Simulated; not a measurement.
# O6Ga2In2, r2SCAN: a self-consistent calculation at fixed positions

Program: an electronic-structure code (development build), plane waves with its own PAW datasets. The cell is strained, with displaced atoms. It was generated, and needn't be a real material.

## Input

Lengths are in Å, energies in eV and positions fractional. Keys for the starting density, mixing and convergence are left out.

```yaml
crystal:
  lattice:
    - [1.572357, 2.847943, 0.11588]
    - [-1.791042, 2.974201, 0.1348]
    - [-0.068816, 0.526406, 11.564736]
  atoms:
    - { symbol: O, position: [0.332167, 0.346311, 0.088528] }
    - { symbol: O, position: [0.722795, 0.644285, 0.59907] }
    - { symbol: O, position: [0.370038, 0.294953, 0.412816] }
    - { symbol: O, position: [0.735619, 0.619147, 0.898446] }
    - { symbol: O, position: [0.947853, 0.019763, 0.256289] }
    - { symbol: O, position: [0.994844, 0.965306, 0.756618] }
    - { symbol: Ga, position: [0.386958, 0.309899, 0.261721] }
    - { symbol: Ga, position: [0.67456, 0.637292, 0.751136] }
    - { symbol: In, position: [0.947922, 0.030472, 0.985439] }
    - { symbol: In, position: [0.029167, 0.007784, 0.508048] }
kpoints:
  mp_grid: { grid: [6, 6, 2], shift: [0.5, 0.0, 0.5] }
magnetization:
  spin_polarized: false
scf:
  occupations: { method: fermi_dirac }
  lower_state_search: "off"
hamiltonian:
  pseudopotentials: { kind: paw }
  xc: r2scan
basis:
  ecutwfc: 500
```

## Result

- Free energy: -22216.1610 eV per cell, -2221.6161 eV per atom (its zero depends on the PAW datasets)
- Energy extrapolated to zero smearing: -22216.1610 eV per cell
- Valence electrons: 88
- k-points at the start of the run: 36
- Spin: not polarised

Electrons near each atom are the smooth valence density's integral over a sphere (radii in Å: O 0.95, Ga 1.40, In 1.40). The spheres may overlap, only waves up to 11 Å⁻¹ are summed, and the values aren't ionic charges.

| Atom | Electrons |
|---|---|
| O 1 | 5.71 |
| O 2 | 5.84 |
| O 3 | 5.86 |
| O 4 | 5.90 |
| O 5 | 5.94 |
| O 6 | 5.83 |
| Ga 7 | 13.95 |
| Ga 8 | 13.89 |
| In 9 | 11.57 |
| In 10 | 11.53 |

Long-wave Fourier components of the smooth valence density, as the integral over the cell of the density times exp(-iG·r), in electrons:

| h k l | d, Å | Re | Im |
|---|---|---|---|
| 0 0 1 | 11.531 | -0.89 | 2.53 |
| 0 0 2 | 5.766 | -4.07 | 3.57 |
| 0 0 3 | 3.844 | 1.35 | 2.98 |
| 0 1 0 | 3.002 | 4.80 | -4.30 |
| 0 1 1 | 2.943 | -26.0 | -3.36 |
| 1 1 0 | 2.896 | 6.97 | 2.48 |
| 0 0 4 | 2.883 | 27.3 | -3.22 |
| 0 1 -1 | 2.870 | 22.8 | 2.99 |
| 1 1 1 | 2.869 | 25.2 | 1.27 |
| 1 0 0 | 2.815 | 5.55 | 6.33 |
| 1 0 1 | 2.758 | -19.6 | 9.18 |
| 1 1 -1 | 2.753 | -22.9 | 2.48 |
| 0 1 2 | 2.721 | 12.5 | -0.88 |
| 1 0 -1 | 2.711 | 21.7 | -2.27 |

This state isn't known to be the ground state.
